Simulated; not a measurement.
# Ba2La2Dy2O8, PBE: a self-consistent calculation at fixed positions

Program: an electronic-structure code (development build), plane waves with its own PAW datasets. The cell is disordered. It was generated, and needn't be a real material.

## Input

Lengths are in Å, energies in eV and positions fractional. Keys for the starting density, mixing and convergence are left out.

```yaml
crystal:
  lattice:
    - [6.572714, 0.038776, -0.224371]
    - [-0.667384, 6.215967, -1.45794]
    - [-1.030412, 0.435285, 6.044599]
  atoms:
    - { symbol: Ba, position: [0.988532, 0.069346, 0.846178] }
    - { symbol: Ba, position: [0.121139, 0.605048, 0.611966] }
    - { symbol: La, position: [0.267808, 0.494047, 0.129913] }
    - { symbol: La, position: [0.707024, 0.229547, 0.387294] }
    - { symbol: Dy, position: [0.632697, 0.716746, 0.530988] }
    - { symbol: Dy, position: [0.64582, 0.792372, 0.041596] }
    - { symbol: O, position: [0.849641, 0.431986, 0.801108] }
    - { symbol: O, position: [0.344848, 0.318034, 0.742313] }
    - { symbol: O, position: [0.365625, 0.322506, 0.474988] }
    - { symbol: O, position: [0.963044, 0.922993, 0.430545] }
    - { symbol: O, position: [0.016882, 0.767125, 0.097674] }
    - { symbol: O, position: [0.891852, 0.462191, 0.169546] }
    - { symbol: O, position: [0.547948, 0.123634, 0.812347] }
    - { symbol: O, position: [0.277449, 0.848412, 0.995734] }
kpoints:
  mp_grid: { grid: [3, 3, 3], shift: [0.5, 0.5, 0.5] }
magnetization:
  spin_polarized: false
scf:
  occupations: { method: fermi_dirac }
  lower_state_search: "off"
hamiltonian:
  pseudopotentials: { kind: paw }
  xc: pbe
basis:
  ecutwfc: 420
```

## Result

- Free energy: -50137.4766 eV per cell, -3581.2483 eV per atom (its zero depends on the PAW datasets)
- Energy extrapolated to zero smearing: -50136.6848 eV per cell
- Valence electrons: 130
- k-points at the start of the run: 14
- Spin: not polarised

Electrons near each atom are the smooth valence density's integral over a sphere (radii in Å: Ba 1.40, La 1.40, Dy 1.40, O 0.95). The spheres may overlap, only waves up to 11 Å⁻¹ are summed, and the values aren't ionic charges.

| Atom | Electrons |
|---|---|
| Ba 1 | 7.53 |
| Ba 2 | 7.55 |
| La 3 | 8.35 |
| La 4 | 8.25 |
| Dy 5 | 18.05 |
| Dy 6 | 17.99 |
| O 7 | 5.49 |
| O 8 | 5.44 |
| O 9 | 5.52 |
| O 10 | 5.50 |
| O 11 | 5.44 |
| O 12 | 5.49 |
| O 13 | 5.35 |
| O 14 | 5.52 |

Long-wave Fourier components of the smooth valence density, as its integral over the cell times exp(-iG·r), in electrons:

| h k l | d, Å | Re | Im |
|---|---|---|---|
| 1 0 0 | 6.395 | -6.91 | 18.2 |
| 0 1 0 | 6.311 | -7.96 | 22.0 |
| 0 0 1 | 5.945 | 3.75 | 3.32 |
| 1 0 -1 | 4.916 | 1.35 | -2.11 |
| 1 -1 0 | 4.793 | 13.3 | 11.6 |
| 0 1 -1 | 4.719 | -0.94 | 5.35 |
| 1 1 0 | 4.242 | -15.2 | 3.13 |
| 0 1 1 | 4.020 | 16.1 | 11.5 |
| 1 1 -1 | 3.952 | -7.63 | -2.12 |
| 1 0 1 | 3.950 | 8.65 | -7.86 |
| 1 -1 -1 | 3.808 | -15.2 | 2.02 |
| 1 -1 1 | 3.659 | -9.97 | 3.57 |
| 2 0 0 | 3.197 | -3.57 | -12.8 |
| 0 2 0 | 3.156 | -21.4 | 11.4 |

This state isn't known to be the ground state.
